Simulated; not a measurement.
# N2Nb2Cr2, HSE06: a self-consistent calculation at fixed positions

Program: an electronic-structure code (development build), plane waves with its own PAW datasets. The cell matches entry 1528599 of the Crystallography Open Database, at 1.041 times its volume per atom.

## Input

Lengths are in Å, energies in eV and positions fractional. Keys for the starting density, mixing and convergence are left out.

```yaml
crystal:
  lattice:
    - [3.0780092, 0.0, 0.0]
    - [0.0, 3.0780092, 0.0]
    - [0.0, 0.0, 7.49080211]
  atoms:
    - { symbol: "N", position: [0.0, 0.5, 0.35] }
    - { symbol: "N", position: [0.5, 0.0, 0.65] }
    - { symbol: Nb, position: [0.0, 0.5, 0.669], spin: 1.0 }
    - { symbol: Nb, position: [0.5, 0.0, 0.331], spin: 1.0 }
    - { symbol: Cr, position: [0.0, 0.5, 0.088], spin: 3.0 }
    - { symbol: Cr, position: [0.5, 0.0, 0.912], spin: 3.0 }
kpoints:
  mp_grid: { grid: [6, 6, 3], shift: [0, 0, 0] }
magnetization:
  spin_polarized: true
scf:
  occupations: { method: fermi_dirac }
hamiltonian:
  pseudopotentials: { kind: paw }
  xc: hse06
basis:
  ecutwfc: 420
```

## Result

- Free energy: -16633.4208 eV per cell, -2772.2368 eV per atom (its zero depends on the PAW datasets)
- Energy extrapolated to zero smearing: -16633.3852 eV per cell
- Valence electrons: 64
- k-points at the start of the run: 20
- Spin: collinear
- Total spin moment of the cell: about 0.0 μB

Electrons near each atom are the smooth valence density's integral over a sphere (radii in Å: N 1.02, Nb 1.40, Cr 1.40). The spheres may overlap, only waves up to 11 Å⁻¹ are summed, and the values aren't ionic charges. The spin moments are the program's own, from other spheres that don't overlap.

| Atom | Electrons | Spin moment, μB |
|---|---|---|
| N 1 | 5.12 | 0.01 |
| N 2 | 5.12 | -0.01 |
| Nb 3 | 11.57 | 0.38 |
| Nb 4 | 11.57 | -0.38 |
| Cr 5 | 13.77 | 2.09 |
| Cr 6 | 13.77 | -2.09 |

Long-wave Fourier components of the smooth valence density, as its integral over the cell times exp(-iG·r), in electrons:

| h k l | d, Å | Re | Im |
|---|---|---|---|
| 0 0 1 | 7.491 | 5.46 | 0.00 |
| 0 0 2 | 3.745 | -1.61 | 0.00 |
| 0 1 1 | 2.847 | 0.00 | 3.64 |
| 0 1 -1 | 2.847 | 0.00 | -3.64 |
| 1 0 1 | 2.847 | 0.00 | -3.64 |
| 1 0 -1 | 2.847 | 0.00 | 3.64 |
| 0 0 3 | 2.497 | 14.5 | 0.00 |
| 0 1 2 | 2.378 | 0.00 | 17.2 |
| 0 1 -2 | 2.378 | 0.00 | -17.2 |
| 1 0 2 | 2.378 | 0.00 | -17.2 |
| 1 0 -2 | 2.378 | 0.00 | 17.2 |
| 1 1 0 | 2.176 | -27.7 | 0.00 |
| 1 -1 0 | 2.176 | -27.7 | 0.00 |
| 1 1 1 | 2.090 | -5.13 | 0.00 |

This state isn't known to be the ground state. A hybrid can settle in a wrong state on a partly filled d or f shell, so these values are doubtful.
